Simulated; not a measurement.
# CsZn4As3, PBE: a self-consistent calculation at fixed positions

Program: an electronic-structure code (development build), plane waves with its own PAW datasets. The cell is strained, with displaced atoms. It was generated, and needn't be a real material.

## Input

Lengths are in Å, energies in eV and positions fractional. Keys for the starting density, mixing and convergence are left out.

```yaml
crystal:
  lattice:
    - [4.249528, -0.012282, -0.003341]
    - [-0.012282, 4.195541, -0.025212]
    - [-0.008451, -0.063776, 10.792617]
  atoms:
    - { symbol: Cs, position: [0.993992, 0.988591, 0.492978] }
    - { symbol: Zn, position: [0.022679, 0.498157, 0.153105] }
    - { symbol: Zn, position: [0.508301, 0.988938, 0.161053] }
    - { symbol: Zn, position: [0.992725, 0.497771, 0.842374] }
    - { symbol: Zn, position: [0.502675, 0.995185, 0.843581] }
    - { symbol: As, position: [0.494757, 0.49176, 0.288598] }
    - { symbol: As, position: [0.475262, 0.515589, 0.717448] }
    - { symbol: As, position: [0.005237, 0.005763, 0.996298] }
kpoints:
  mp_grid: { grid: [4, 4, 2], shift: [0.0, 0.0, 0.0] }
magnetization:
  spin_polarized: false
scf:
  occupations: { method: fermi_dirac, width: 0.0322 }
  lower_state_search: "off"
hamiltonian:
  pseudopotentials: { kind: paw }
  xc: pbe
basis:
  ecutwfc: 420
```

## Result

- Free energy: -33517.4190 eV per cell, -4189.6774 eV per atom (its zero depends on the PAW datasets)
- Energy extrapolated to zero smearing: -33517.4179 eV per cell
- Valence electrons: 102
- k-points at the start of the run: 20
- Spin: not polarised

Electrons near each atom are the smooth valence density's integral over a sphere (radii in Å: Cs 1.40, Zn 1.40, As 1.40). The spheres may overlap, only waves up to 11 Å⁻¹ are summed, and the values aren't ionic charges.

| Atom | Electrons |
|---|---|
| Cs 1 | 6.73 |
| Zn 2 | 11.17 |
| Zn 3 | 11.17 |
| Zn 4 | 11.22 |
| Zn 5 | 11.23 |
| As 6 | 14.15 |
| As 7 | 14.18 |
| As 8 | 14.16 |

Long-wave Fourier components of the smooth valence density, as its integral over the cell times exp(-iG·r), in electrons:

| h k l | d, Å | Re | Im |
|---|---|---|---|
| 0 0 1 | 10.792 | 25.5 | 0.11 |
| 0 0 2 | 5.396 | -21.0 | 2.08 |
| 1 0 0 | 4.250 | -7.24 | -2.78 |
| 0 1 0 | 4.195 | -7.26 | 1.20 |
| 1 0 -1 | 3.956 | 12.4 | -0.73 |
| 1 0 1 | 3.952 | 12.9 | 0.17 |
| 0 1 -1 | 3.926 | 13.4 | -0.20 |
| 0 1 1 | 3.895 | 10.7 | -0.74 |
| 0 0 3 | 3.597 | -14.9 | -0.51 |
| 1 0 -2 | 3.341 | 36.2 | 1.95 |
| 1 0 2 | 3.336 | 32.6 | 1.35 |
| 0 1 -2 | 3.331 | 32.0 | -1.38 |
| 0 1 2 | 3.293 | 33.7 | -0.42 |
| 1 -1 0 | 2.994 | -0.50 | 4.74 |

This state isn't known to be the ground state.
